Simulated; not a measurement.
# NiSbDy, PBE: a self-consistent calculation at fixed positions

Program: an electronic-structure code (development build), plane waves with its own PAW datasets. The cell matches entry 1524279 of the Crystallography Open Database, at 1.035 times its volume per atom.

## Input

Lengths are in Å, energies in eV and positions fractional. Keys for the starting density, mixing and convergence are left out.

```yaml
crystal:
  lattice:
    - [0.0, 3.190071, 3.190071]
    - [3.190071, 0.0, 3.190071]
    - [3.190071, 3.190071, 0.0]
  atoms:
    - { symbol: Ni, position: [0.25, 0.25, 0.25] }
    - { symbol: Sb, position: [0.0, 0.0, 0.0] }
    - { symbol: Dy, position: [0.5, 0.5, 0.5] }
kpoints:
  mp_grid: { grid: [5, 5, 5], shift: [0.0, 0.0, 0.0] }
magnetization:
  spin_polarized: false
scf:
  occupations: { method: fermi_dirac }
  lower_state_search: "off"
hamiltonian:
  pseudopotentials: { kind: paw }
  xc: pbe
basis:
  ecutwfc: 420
```

## Result

- Free energy: -22928.2892 eV per cell, -7642.7631 eV per atom (its zero depends on the PAW datasets)
- Energy extrapolated to zero smearing: -22927.8862 eV per cell
- Valence electrons: 53
- k-points at the start of the run: 10
- Spin: not polarised

Electrons near each atom are the smooth valence density's integral over a sphere (radii in Å: Ni 1.38, Sb 1.40, Dy 1.40). The spheres may overlap, only waves up to 11 Å⁻¹ are summed, and the values aren't ionic charges.

| Atom | Electrons |
|---|---|
| Ni 1 | 17.69 |
| Sb 2 | 13.24 |
| Dy 3 | 18.00 |

Long-wave Fourier components of the smooth valence density, as its integral over the cell times exp(-iG·r), in electrons:

| h k l | d, Å | Re | Im |
|---|---|---|---|
| 0 1 0 | 3.684 | -4.05 | -14.9 |
| 1 0 0 | 3.684 | -4.05 | -14.9 |
| 0 0 1 | 3.684 | -4.05 | -14.9 |
| 1 1 1 | 3.684 | -4.05 | 14.9 |
| 1 1 0 | 3.190 | 8.50 | 0.00 |
| 0 1 1 | 3.190 | 8.50 | 0.00 |
| 1 0 1 | 3.190 | 8.50 | 0.00 |
| 1 -1 0 | 2.256 | 28.1 | 0.00 |
| 0 1 -1 | 2.256 | 28.1 | 0.00 |
| 1 0 -1 | 2.256 | 28.1 | 0.00 |
| 1 2 1 | 2.256 | 28.1 | 0.00 |
| 2 1 1 | 2.256 | 28.1 | 0.00 |
| 1 1 2 | 2.256 | 28.1 | 0.00 |
| 0 2 1 | 1.924 | -2.70 | 10.1 |

This state isn't known to be the ground state.
